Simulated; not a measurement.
# Pd6S8, PBE: a self-consistent calculation at fixed positions

Program: an electronic-structure code (development build), plane waves with its own PAW datasets. The cell is a known structure type with other elements put in, then strained and with its atoms displaced. It was generated, and needn't be a real material.

## Input

Lengths are in Å, energies in eV and positions fractional. Keys for the starting density, mixing and convergence are left out.

```yaml
crystal:
  lattice:
    - [-0.032085, 4.720179, 4.877193]
    - [4.629561, -0.041959, 4.887066]
    - [4.528297, 4.628787, 0.059306]
  atoms:
    - { symbol: Pd, position: [0.005271, 0.988592, 0.014519] }
    - { symbol: Pd, position: [0.247193, 0.250897, 0.25181] }
    - { symbol: Pd, position: [0.12193, 0.632321, 0.616837] }
    - { symbol: Pd, position: [0.628085, 0.620258, 0.121421] }
    - { symbol: Pd, position: [0.62366, 0.115078, 0.637458] }
    - { symbol: Pd, position: [0.599127, 0.627998, 0.651876] }
    - { symbol: S, position: [0.360246, 0.386567, 0.37476] }
    - { symbol: S, position: [0.37967, 0.865169, 0.870744] }
    - { symbol: S, position: [0.382976, 0.369135, 0.876793] }
    - { symbol: S, position: [0.871607, 0.386971, 0.879863] }
    - { symbol: S, position: [0.862908, 0.386483, 0.377802] }
    - { symbol: S, position: [0.885703, 0.858476, 0.884777] }
    - { symbol: S, position: [0.364507, 0.887055, 0.374072] }
    - { symbol: S, position: [0.871248, 0.879615, 0.387149] }
kpoints:
  mp_grid: { grid: [4, 3, 4], shift: [0.5, 0.0, 0.5] }
magnetization:
  spin_polarized: false
scf:
  occupations: { method: cold, width: 0.0103 }
  lower_state_search: "off"
hamiltonian:
  pseudopotentials: { kind: paw }
  xc: pbe
basis:
  ecutwfc: 420
```

## Result

- Free energy: -49049.4731 eV per cell, -3503.5338 eV per atom (its zero depends on the PAW datasets)
- Energy extrapolated to zero smearing: -49049.4730 eV per cell
- Valence electrons: 156
- k-points at the start of the run: 24
- Spin: not polarised

Electrons near each atom are the smooth valence density's integral over a sphere (radii in Å: Pd 1.40, S 1.32). The spheres may overlap, only waves up to 11 Å⁻¹ are summed, and the values aren't ionic charges.

| Atom | Electrons |
|---|---|
| Pd 1 | 18.49 |
| Pd 2 | 18.69 |
| Pd 3 | 17.87 |
| Pd 4 | 17.85 |
| Pd 5 | 17.75 |
| Pd 6 | 17.91 |
| S 7 | 5.92 |
| S 8 | 6.08 |
| S 9 | 6.01 |
| S 10 | 5.78 |
| S 11 | 5.76 |
| S 12 | 5.86 |
| S 13 | 5.91 |
| S 14 | 6.07 |

Long-wave Fourier components of the smooth valence density, as its integral over the cell times exp(-iG·r), in electrons:

| h k l | d, Å | Re | Im |
|---|---|---|---|
| 0 1 0 | 5.501 | -6.31 | 9.43 |
| 1 0 0 | 5.484 | -7.38 | 4.29 |
| 1 1 1 | 5.430 | -5.73 | -8.10 |
| 0 0 1 | 5.341 | -4.11 | 7.20 |
| 1 1 0 | 4.852 | 1.36 | 0.53 |
| 1 0 1 | 4.694 | -2.69 | -1.98 |
| 0 1 1 | 4.593 | -4.13 | 0.21 |
| 2 1 1 | 3.392 | 25.3 | -3.73 |
| 1 2 1 | 3.361 | 25.0 | 1.04 |
| 0 1 -1 | 3.356 | 24.7 | 1.24 |
| 1 -1 0 | 3.331 | 24.6 | -0.55 |
| 1 0 -1 | 3.311 | 24.1 | 7.43 |
| 1 1 2 | 3.237 | 24.4 | 0.26 |
| 2 2 1 | 2.914 | 28.5 | -26.3 |

This state isn't known to be the ground state.
